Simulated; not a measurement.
# Tl3Pb, PBE with spin-orbit coupling: a self-consistent calculation at fixed positions

Program: an electronic-structure code (development build), plane waves with its own PAW datasets. The cell is a known structure type with other elements put in, at an estimated volume. It was generated, and needn't be a real material.

## Input

Lengths are in Å, energies in eV and positions fractional. Keys for the starting density, mixing and convergence are left out.

```yaml
crystal:
  lattice:
    - [4.719713, 0.0, 0.0]
    - [0.0, 4.719713, 0.0]
    - [0.0, 0.0, 4.719713]
  atoms:
    - { symbol: Tl, position: [0.0, 0.5, 0.5] }
    - { symbol: Tl, position: [0.5, 0.0, 0.5] }
    - { symbol: Tl, position: [0.5, 0.5, 0.0] }
    - { symbol: Pb, position: [0.0, 0.0, 0.0] }
kpoints:
  mp_grid: { grid: [4, 4, 4], shift: [0.5, 0.5, 0.5] }
magnetization:
  noncollinear: true
  spin_orbit: true
scf:
  occupations: { method: fermi_dirac }
hamiltonian:
  pseudopotentials: { kind: paw_fr }
  xc: pbe
basis:
  ecutwfc: 420
```

## Result

- Free energy: -46384.7573 eV per cell, -11596.1893 eV per atom (its zero depends on the PAW datasets)
- Energy extrapolated to zero smearing: -46384.7126 eV per cell
- Valence electrons: 53
- k-points at the start of the run: 4
- Spin: spinor wavefunctions, with every site's spin moment under 0.01 μB

Electrons near each atom are the smooth valence density's integral over a sphere (radii in Å: Tl 1.40, Pb 1.40). The spheres may overlap, only waves up to 11 Å⁻¹ are summed, and the values aren't ionic charges.

| Atom | Electrons |
|---|---|
| Tl 1 | 11.33 |
| Tl 2 | 11.33 |
| Tl 3 | 11.33 |
| Pb 4 | 12.05 |

Long-wave Fourier components of the smooth valence density, as its integral over the cell times exp(-iG·r), in electrons:

| h k l | d, Å | Re | Im |
|---|---|---|---|
| 0 0 1 | 4.720 | 0.73 | 0.00 |
| 0 1 0 | 4.720 | 0.73 | 0.00 |
| 1 0 0 | 4.720 | 0.73 | 0.00 |
| 0 1 1 | 3.337 | 0.60 | 0.00 |
| 0 1 -1 | 3.337 | 0.60 | 0.00 |
| 1 0 1 | 3.337 | 0.60 | 0.00 |
| 1 0 -1 | 3.337 | 0.60 | 0.00 |
| 1 1 0 | 3.337 | 0.60 | 0.00 |
| 1 -1 0 | 3.337 | 0.60 | 0.00 |
| 1 1 1 | 2.725 | 25.2 | 0.00 |
| 1 1 -1 | 2.725 | 25.2 | 0.00 |
| 1 -1 1 | 2.725 | 25.2 | 0.00 |
| 1 -1 -1 | 2.725 | 25.2 | 0.00 |
| 0 0 2 | 2.360 | 20.7 | 0.00 |

This state isn't known to be the ground state.
